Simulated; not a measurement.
# CeZn2Gd, PBE: a self-consistent calculation at fixed positions

Program: an electronic-structure code (development build), plane waves with its own PAW datasets. The cell is a known structure type with other elements put in, then strained and with its atoms displaced. It was generated, and needn't be a real material.

## Input

Lengths are in Å, energies in eV and positions fractional. Keys for the starting density, mixing and convergence are left out.

```yaml
crystal:
  lattice:
    - [-0.059049, 3.743521, 3.757659]
    - [3.666267, 0.010893, 3.687716]
    - [3.649648, 3.65696, 0.027512]
  atoms:
    - { symbol: Ce, position: [0.002114, 0.988764, 0.999249] }
    - { symbol: Zn, position: [0.260244, 0.252776, 0.26216] }
    - { symbol: Zn, position: [0.74645, 0.734618, 0.760873] }
    - { symbol: Gd, position: [0.470342, 0.484544, 0.539538] }
kpoints:
  mp_grid: { grid: [4, 4, 4], shift: [0.5, 0.5, 0.5] }
magnetization:
  spin_polarized: false
scf:
  occupations: { method: fermi_dirac }
  lower_state_search: "off"
hamiltonian:
  pseudopotentials: { kind: paw }
  xc: pbe
basis:
  ecutwfc: 420
```

## Result

- Free energy: -22539.9889 eV per cell, -5634.9972 eV per atom (its zero depends on the PAW datasets)
- Energy extrapolated to zero smearing: -22539.4637 eV per cell
- Valence electrons: 54
- k-points at the start of the run: 32
- Spin: not polarised

Electrons near each atom are the smooth valence density's integral over a sphere (radii in Å: Ce 1.40, Zn 1.40, Gd 1.40). The spheres may overlap, only waves up to 11 Å⁻¹ are summed, and the values aren't ionic charges.

| Atom | Electrons |
|---|---|
| Ce 1 | 9.32 |
| Zn 2 | 11.21 |
| Zn 3 | 11.19 |
| Gd 4 | 15.84 |

Long-wave Fourier components of the smooth valence density, as its integral over the cell times exp(-iG·r), in electrons:

| h k l | d, Å | Re | Im |
|---|---|---|---|
| 1 0 0 | 4.352 | -6.80 | -2.59 |
| 1 1 1 | 4.260 | -4.10 | -0.13 |
| 0 1 0 | 4.244 | -7.26 | -0.83 |
| 0 0 1 | 4.218 | -5.84 | 3.32 |
| 1 1 0 | 3.708 | -0.77 | 3.46 |
| 1 0 1 | 3.693 | -0.31 | 0.94 |
| 0 1 1 | 3.687 | -0.52 | -0.77 |
| 2 1 1 | 2.651 | 28.2 | 1.07 |
| 1 -1 0 | 2.636 | 28.4 | -0.40 |
| 1 0 -1 | 2.629 | 27.5 | 4.66 |
| 1 2 1 | 2.600 | 27.8 | 1.45 |
| 1 1 2 | 2.583 | 27.5 | -3.63 |
| 0 1 -1 | 2.583 | 27.2 | 5.04 |
| 2 1 0 | 2.261 | -2.61 | -3.48 |

This state isn't known to be the ground state.
